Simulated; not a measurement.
# Nd2NO3Al, r2SCAN: a self-consistent calculation at fixed positions

Program: an electronic-structure code (development build), plane waves with its own PAW datasets. The cell is strained, with displaced atoms. It was generated, and needn't be a real material.

## Input

Lengths are in Å, energies in eV and positions fractional. Keys for the starting density, mixing and convergence are left out.

```yaml
crystal:
  lattice:
    - [0.001335, 3.711882, 1.9e-05]
    - [3.717343, 0.001335, -0.001294]
    - [1.861528, 1.856576, -6.271148]
  atoms:
    - { symbol: Nd, position: [0.589575, 0.711091, 0.728106] }
    - { symbol: "N", position: [0.143745, 0.145707, 0.646712] }
    - { symbol: O, position: [0.44577, 0.037453, 0.986678] }
    - { symbol: O, position: [0.063263, 0.423509, 0.978639] }
    - { symbol: Al, position: [0.982349, 0.004166, 0.979626] }
    - { symbol: O, position: [0.847966, 0.88036, 0.333527] }
    - { symbol: Nd, position: [0.331423, 0.36294, 0.259048] }
kpoints:
  mp_grid: { grid: [5, 5, 3], shift: [0.5, 0.0, 0.0] }
magnetization:
  spin_polarized: true
scf:
  occupations: { method: fermi_dirac }
hamiltonian:
  pseudopotentials: { kind: paw }
  xc: r2scan
basis:
  ecutwfc: 500
```

## Result

- Free energy: -17331.1406 eV per cell, -2475.8772 eV per atom (its zero depends on the PAW datasets)
- Energy extrapolated to zero smearing: -17331.1363 eV per cell
- Valence electrons: 54
- k-points at the start of the run: 38
- Spin: collinear
- Total spin moment of the cell: about 6.0 μB

Electrons near each atom are the smooth valence density's integral over a sphere (radii in Å: Nd 1.40, N 1.02, O 0.95, Al 1.40). The spheres may overlap, only waves up to 11 Å⁻¹ are summed, and the values aren't ionic charges. The spin moments are the program's own, from other spheres that don't overlap.

| Atom | Electrons | Spin moment, μB |
|---|---|---|
| Nd 1 | 11.69 | 2.85 |
| N 2 | 4.86 | -0.10 |
| O 3 | 5.93 | -0.01 |
| O 4 | 5.99 | -0.02 |
| Al 5 | 4.57 | 0.00 |
| O 6 | 5.67 | -0.04 |
| Nd 7 | 11.57 | 2.94 |

Long-wave Fourier components of the smooth valence density, as its integral over the cell times exp(-iG·r), in electrons:

| h k l | d, Å | Re | Im |
|---|---|---|---|
| 0 0 1 | 6.271 | 5.26 | 0.35 |
| 0 1 1 | 3.565 | -9.27 | -2.02 |
| 0 1 0 | 3.563 | 0.28 | -1.61 |
| 1 0 0 | 3.559 | -4.46 | -5.31 |
| 1 0 1 | 3.559 | -5.79 | -6.76 |
| 0 0 2 | 3.135 | -7.23 | 1.53 |
| 0 1 2 | 2.779 | 1.48 | -4.29 |
| 0 1 -1 | 2.777 | 3.52 | -4.67 |
| 1 0 -1 | 2.776 | 1.40 | -1.10 |
| 1 0 2 | 2.776 | 2.59 | -0.31 |
| 1 1 1 | 2.628 | 9.41 | -1.47 |
| 1 -1 0 | 2.626 | 10.5 | 6.71 |
| 1 1 2 | 2.424 | -11.5 | -3.27 |
| 1 1 0 | 2.423 | -11.9 | 0.22 |

This state isn't known to be the ground state. An open f shell has many self-consistent states, and a run often ends in a higher one.
